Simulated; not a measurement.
# SrPb, PBE: a self-consistent calculation at fixed positions

Program: an electronic-structure code (development build), plane waves with its own PAW datasets. The cell is a known structure type with other elements put in, then strained and with its atoms displaced. It was generated, and needn't be a real material.

## Input

Lengths are in Å, energies in eV and positions fractional. Keys for the starting density, mixing and convergence are left out.

```yaml
crystal:
  lattice:
    - [4.184749, -0.03341, 0.04883]
    - [-0.03341, 4.299283, 0.073214]
    - [0.04883, 0.073214, 4.028021]
  atoms:
    - { symbol: Sr, position: [0.992873, 0.999848, 0.98495] }
    - { symbol: Pb, position: [0.479163, 0.510343, 0.495882] }
kpoints:
  mp_grid: { grid: [4, 4, 5], shift: [0.5, 0.5, 0.5] }
magnetization:
  spin_polarized: false
scf:
  occupations: { method: fermi_dirac }
  lower_state_search: "off"
hamiltonian:
  pseudopotentials: { kind: paw }
  xc: pbe
basis:
  ecutwfc: 420
```

## Result

- Free energy: -15451.5777 eV per cell, -7725.7888 eV per atom (its zero depends on the PAW datasets)
- Energy extrapolated to zero smearing: -15451.5458 eV per cell
- Valence electrons: 24
- k-points at the start of the run: 40
- Spin: not polarised

Electrons near each atom are the smooth valence density's integral over a sphere (radii in Å: Sr 1.40, Pb 1.40). The spheres may overlap, only waves up to 11 Å⁻¹ are summed, and the values aren't ionic charges.

| Atom | Electrons |
|---|---|
| Sr 1 | 8.01 |
| Pb 2 | 12.03 |

Long-wave Fourier components of the smooth valence density, as its integral over the cell times exp(-iG·r), in electrons:

| h k l | d, Å | Re | Im |
|---|---|---|---|
| 0 1 0 | 4.297 | -3.63 | 0.66 |
| 1 0 0 | 4.183 | -3.56 | -1.02 |
| 0 0 1 | 4.025 | -3.58 | 0.33 |
| 1 -1 0 | 3.022 | 12.0 | 1.67 |
| 0 1 1 | 2.991 | 12.0 | 0.15 |
| 1 1 0 | 2.973 | 11.9 | 0.69 |
| 1 0 1 | 2.936 | 11.6 | 1.76 |
| 0 1 -1 | 2.887 | 11.4 | -1.05 |
| 1 0 -1 | 2.866 | 11.4 | 0.53 |
| 1 1 1 | 2.441 | -2.24 | -0.03 |
| 1 -1 -1 | 2.426 | -2.13 | -1.14 |
| 1 -1 1 | 2.408 | -2.08 | -0.76 |
| 1 1 -1 | 2.345 | -2.11 | -0.38 |
| 0 2 0 | 2.148 | 7.45 | -0.61 |

This state isn't known to be the ground state.
